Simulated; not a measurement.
# Mn3TaAs4Li4, PBE: a self-consistent calculation at fixed positions

Program: an electronic-structure code (development build), plane waves with its own PAW datasets. The cell is a crystal's, with a point defect. It was generated, and needn't be a real material.

## Input

Lengths are in Å, energies in eV and positions fractional. Keys for the starting density, mixing and convergence are left out.

```yaml
crystal:
  lattice:
    - [4.188496, -0.095572, -6.536425]
    - [-0.077921, 4.402862, 0.012178]
    - [4.009096, -0.06027, 6.412654]
  atoms:
    - { symbol: Mn, position: [0.997048, 0.000642, 0.997334] }
    - { symbol: Mn, position: [0.499257, 0.017187, 0.504212] }
    - { symbol: Ta, position: [0.248746, 0.504332, 0.245198] }
    - { symbol: Mn, position: [0.758947, 0.500712, 0.751495] }
    - { symbol: As, position: [0.125196, 0.492939, 0.876761] }
    - { symbol: As, position: [0.60984, 0.498284, 0.374578] }
    - { symbol: As, position: [0.121655, 0.001352, 0.370058] }
    - { symbol: As, position: [0.631895, 0.004776, 0.873656] }
    - { symbol: Li, position: [0.261312, 0.999445, 0.75388] }
    - { symbol: Li, position: [0.748566, 0.002931, 0.24964] }
    - { symbol: Li, position: [0.001399, 0.489619, 0.498484] }
    - { symbol: Li, position: [0.500309, 0.506417, 0.004347] }
kpoints:
  mp_grid: { grid: [3, 4, 3], shift: [0.5, 0.5, 0.5] }
magnetization:
  spin_polarized: false
scf:
  occupations: { method: fermi_dirac }
  lower_state_search: "off"
hamiltonian:
  pseudopotentials: { kind: paw }
  xc: pbe
basis:
  ecutwfc: 420
```

## Result

- Free energy: -41872.4734 eV per cell, -3489.3728 eV per atom (its zero depends on the PAW datasets)
- Energy extrapolated to zero smearing: -41872.2215 eV per cell
- Valence electrons: 130
- k-points at the start of the run: 18
- Spin: not polarised

Electrons near each atom are the smooth valence density's integral over a sphere (radii in Å: Mn 1.40, Ta 1.40, As 1.40, Li 1.40). The spheres may overlap, only waves up to 11 Å⁻¹ are summed, and the values aren't ionic charges.

| Atom | Electrons |
|---|---|
| Mn 1 | 14.24 |
| Mn 2 | 14.23 |
| Ta 3 | 11.06 |
| Mn 4 | 14.15 |
| As 5 | 14.21 |
| As 6 | 14.20 |
| As 7 | 14.19 |
| As 8 | 14.09 |
| Li 9 | 2.64 |
| Li 10 | 2.64 |
| Li 11 | 2.65 |
| Li 12 | 2.69 |

Long-wave Fourier components of the smooth valence density, as its integral over the cell times exp(-iG·r), in electrons:

| h k l | d, Å | Re | Im |
|---|---|---|---|
| 1 0 0 | 7.014 | 0.38 | 2.43 |
| 0 0 1 | 6.833 | 0.91 | 2.83 |
| 1 0 -1 | 6.472 | 44.1 | -0.30 |
| 0 1 0 | 4.401 | 3.26 | -2.34 |
| 1 0 1 | 4.096 | 3.41 | 1.34 |
| 2 0 -1 | 3.864 | -1.09 | 5.55 |
| 1 -1 0 | 3.786 | 0.38 | -2.92 |
| 1 0 -2 | 3.773 | -0.34 | -4.16 |
| 0 1 -1 | 3.748 | -0.79 | 4.05 |
| 1 1 0 | 3.672 | 0.59 | -1.20 |
| 0 1 1 | 3.653 | 0.41 | -2.12 |
| 1 -1 -1 | 3.647 | 3.25 | 47.3 |
| 1 1 -1 | 3.631 | 2.99 | 45.2 |
| 2 0 0 | 3.507 | 5.36 | -42.0 |

This state isn't known to be the ground state.
